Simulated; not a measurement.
# PdTi, PBE: a self-consistent calculation at fixed positions

Program: an electronic-structure code (development build), plane waves with its own PAW datasets. The cell is a known structure type with other elements put in, then strained and with its atoms displaced. It was generated, and needn't be a real material.

## Input

Lengths are in Å, energies in eV and positions fractional. Keys for the starting density, mixing and convergence are left out.

```yaml
crystal:
  lattice:
    - [2.618852, -0.015075, -0.001508]
    - [-0.015075, 2.638766, -0.001885]
    - [-0.002025, -0.002532, 3.559193]
  atoms:
    - { symbol: Pd, position: [0.009662, 0.988449, 0.996883] }
    - { symbol: Ti, position: [0.504344, 0.509438, 0.492075] }
kpoints:
  mp_grid: { grid: [7, 7, 5], shift: [0.5, 0.0, 0.5] }
magnetization:
  spin_polarized: false
scf:
  occupations: { method: fermi_dirac }
  lower_state_search: "off"
hamiltonian:
  pseudopotentials: { kind: paw }
  xc: pbe
basis:
  ecutwfc: 420
```

## Result

- Free energy: -9472.5444 eV per cell, -4736.2722 eV per atom (its zero depends on the PAW datasets)
- Energy extrapolated to zero smearing: -9472.5163 eV per cell
- Valence electrons: 30
- k-points at the start of the run: 123
- Spin: not polarised

Electrons near each atom are the smooth valence density's integral over a sphere (radii in Å: Pd 1.40, Ti 1.40). The spheres may overlap, only waves up to 11 Å⁻¹ are summed, and the values aren't ionic charges.

| Atom | Electrons |
|---|---|
| Pd 1 | 18.01 |
| Ti 2 | 11.67 |

Long-wave Fourier components of the smooth valence density, as its integral over the cell times exp(-iG·r), in electrons:

| h k l | d, Å | Re | Im |
|---|---|---|---|
| 0 0 1 | 3.559 | 4.74 | -0.16 |
| 0 1 0 | 2.639 | 3.80 | 1.15 |
| 1 0 0 | 2.619 | 3.79 | -0.45 |
| 0 1 -1 | 2.121 | 13.1 | -0.14 |
| 0 1 1 | 2.118 | 13.1 | 0.68 |
| 1 0 -1 | 2.111 | 13.1 | -1.03 |
| 1 0 1 | 2.108 | 13.1 | -0.21 |
| 1 -1 0 | 1.869 | 10.9 | -0.74 |
| 1 1 0 | 1.848 | 10.8 | -0.29 |
| 0 0 2 | 1.780 | 10.1 | 0.65 |
| 1 -1 1 | 1.655 | 1.58 | -0.89 |
| 1 -1 -1 | 1.655 | 1.54 | -0.73 |
| 1 1 -1 | 1.641 | 1.59 | 0.44 |
| 1 1 1 | 1.639 | 1.55 | 0.29 |

This state isn't known to be the ground state.
